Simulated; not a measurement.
# K4Se8Nb4, PBE: a self-consistent calculation at fixed positions

Program: an electronic-structure code (development build), plane waves with its own PAW datasets. The cell is a slab in vacuum. It was generated, and needn't be a real material.

## Input

Lengths are in Å, energies in eV and positions fractional. Keys for the starting density, mixing and convergence are left out.

```yaml
crystal:
  lattice:
    - [3.440864, 0.0, 0.0]
    - [-1.020211, -17.66848, 0.0]
    - [0.0, 0.0, 20.44397419]
  atoms:
    - { symbol: K, position: [0.920495, 0.9946, 0.37422361] }
    - { symbol: K, position: [0.459516, 0.022486, 0.50913514] }
    - { symbol: K, position: [0.765096, 0.526557, 0.44962832] }
    - { symbol: K, position: [0.201282, 0.542806, 0.58673587] }
    - { symbol: Se, position: [0.069837, 0.164015, 0.44959065] }
    - { symbol: Se, position: [0.474808, 0.191704, 0.59910384] }
    - { symbol: Se, position: [0.277842, 0.675382, 0.47794468] }
    - { symbol: Se, position: [0.760467, 0.700128, 0.61878934] }
    - { symbol: Se, position: [0.086407, 0.358107, 0.41655946] }
    - { symbol: Se, position: [0.639306, 0.383967, 0.56082787] }
    - { symbol: Se, position: [0.252061, 0.85911, 0.43150016] }
    - { symbol: Se, position: [0.846047, 0.902158, 0.59012623] }
    - { symbol: Nb, position: [0.535149, 0.258202, 0.48279649] }
    - { symbol: Nb, position: [0.063851, 0.298346, 0.62577639] }
    - { symbol: Nb, position: [0.863363, 0.77005, 0.39601096] }
    - { symbol: Nb, position: [0.342721, 0.788151, 0.54865938] }
kpoints:
  mp_grid: { grid: [5, 1, 1], shift: [0.5, 0.5, 0.0] }
magnetization:
  spin_polarized: false
scf:
  occupations: { method: fermi_dirac }
hamiltonian:
  pseudopotentials: { kind: paw }
  xc: pbe
basis:
  ecutwfc: 420
efield:
  axis: 3
  dipole_correction: true
```

## Result

- Free energy: -68117.7256 eV per cell, -4257.3578 eV per atom (its zero depends on the PAW datasets)
- Energy extrapolated to zero smearing: -68117.5578 eV per cell
- Valence electrons: 216
- k-points at the start of the run: 3
- Spin: not polarised

Electrons near each atom are the smooth valence density's integral over a sphere (radii in Å: K 1.40, Se 1.40, Nb 1.40). The spheres may overlap, only waves up to 11 Å⁻¹ are summed, and the values aren't ionic charges.

| Atom | Electrons |
|---|---|
| K 1 | 7.86 |
| K 2 | 7.89 |
| K 3 | 7.86 |
| K 4 | 7.86 |
| Se 5 | 15.24 |
| Se 6 | 15.12 |
| Se 7 | 15.11 |
| Se 8 | 14.96 |
| Se 9 | 14.90 |
| Se 10 | 15.10 |
| Se 11 | 15.52 |
| Se 12 | 14.95 |
| Nb 13 | 11.28 |
| Nb 14 | 11.23 |
| Nb 15 | 11.46 |
| Nb 16 | 11.17 |

Long-wave Fourier components of the smooth valence density, as its integral over the cell times exp(-iG·r), in electrons:

| h k l | d, Å | Re | Im |
|---|---|---|---|
| 0 0 1 | 20.444 | -187 | 12.7 |
| 0 1 0 | 17.669 | 3.50 | 2.36 |
| 0 1 1 | 13.368 | 2.22 | -9.39 |
| 0 1 -1 | 13.368 | -6.90 | 6.51 |
| 0 0 2 | 10.222 | 113 | -16.1 |
| 0 1 2 | 8.848 | -5.80 | 9.65 |
| 0 1 -2 | 8.848 | 5.05 | -11.2 |
| 0 2 0 | 8.834 | -52.6 | 22.6 |
| 0 2 1 | 8.110 | 48.2 | -29.2 |
| 0 2 -1 | 8.110 | 40.4 | -7.50 |
| 0 0 3 | 6.815 | -28.2 | 6.97 |
| 0 2 2 | 6.684 | -28.1 | 19.6 |
| 0 2 -2 | 6.684 | -19.7 | -5.11 |
| 0 1 3 | 6.358 | 4.96 | -3.35 |

This state isn't known to be the ground state.
